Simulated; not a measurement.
# VO3La, PBEsol +U: a self-consistent calculation at fixed positions

Program: an electronic-structure code (development build), plane waves with its own PAW datasets. The cell is a known structure type with other elements put in, at an estimated volume. It was generated, and needn't be a real material.

## Input

Lengths are in Å, energies in eV and positions fractional. Keys for the starting density, mixing and convergence are left out.

```yaml
crystal:
  lattice:
    - [4.04903896, 0.0, 0.0]
    - [0.0, 4.04903896, 0.0]
    - [0.0, 0.0, 4.04903896]
  atoms:
    - { symbol: V, position: [0.0, 0.0, 0.0], spin: 2.0 }
    - { symbol: O, position: [0.5, 0.0, 0.0] }
    - { symbol: O, position: [0.0, 0.5, 0.0] }
    - { symbol: O, position: [0.0, 0.0, 0.5] }
    - { symbol: La, position: [0.5, 0.5, 0.5] }
kpoints:
  mp_grid: { grid: [5, 5, 5], shift: [0.5, 0.5, 0.5] }
magnetization:
  spin_polarized: true
scf:
  occupations: { method: gaussian, width: 0.0357 }
hamiltonian:
  pseudopotentials: { kind: paw }
  xc: pbesol
  hubbard:
    projectors: all-electron-ortho-atomic
    sites: [{ species: V, l: d, u_eff: 1.93 }]
basis:
  ecutwfc: 420
```

## Result

- Free energy: -10734.0223 eV per cell, -2146.8045 eV per atom (its zero depends on the PAW datasets)
- Energy extrapolated to zero smearing: -10734.0219 eV per cell
- Valence electrons: 42
- k-points at the start of the run: 63 (the crystal's symmetry wasn't imposed)
- Spin: collinear
- Total spin moment of the cell: about 2.0 μB

Electrons near each atom are the smooth valence density's integral over a sphere (radii in Å: V 1.40, O 0.95, La 1.40). The spheres may overlap, only waves up to 11 Å⁻¹ are summed, and the values aren't ionic charges. The spin moments are the program's own, from other spheres that don't overlap.

| Atom | Electrons | Spin moment, μB |
|---|---|---|
| V 1 | 12.76 | 1.49 |
| O 2 | 5.65 | 0.00 |
| O 3 | 5.65 | 0.00 |
| O 4 | 5.65 | 0.00 |
| La 5 | 8.02 | 0.05 |

Eigenvalues of the Hubbard occupation matrices (spin up; spin down):

- V 1 3d: 0.23 0.26 0.26 0.94 0.94; 0.09 0.09 0.11 0.22 0.22

Long-wave Fourier components of the smooth valence density, as the integral over the cell of the density times exp(-iG·r), in electrons:

| h k l | d, Å | Re | Im |
|---|---|---|---|
| 0 0 1 | 4.049 | 9.08 | 0.00 |
| 0 1 0 | 4.049 | 9.08 | 0.00 |
| 1 0 0 | 4.049 | 9.08 | 0.00 |
| 0 1 1 | 2.863 | 7.32 | 0.00 |
| 0 1 -1 | 2.863 | 7.22 | 0.00 |
| 1 0 1 | 2.863 | 7.32 | 0.00 |
| 1 0 -1 | 2.863 | 7.22 | 0.00 |
| 1 1 0 | 2.863 | 7.32 | 0.00 |
| 1 -1 0 | 2.863 | 7.22 | 0.00 |
| 1 1 1 | 2.338 | -6.52 | 0.00 |
| 1 1 -1 | 2.338 | -6.59 | 0.00 |
| 1 -1 1 | 2.338 | -6.59 | 0.00 |
| 1 -1 -1 | 2.338 | -6.59 | 0.00 |
| 0 0 2 | 2.025 | 16.4 | 0.00 |

This state isn't known to be the ground state.
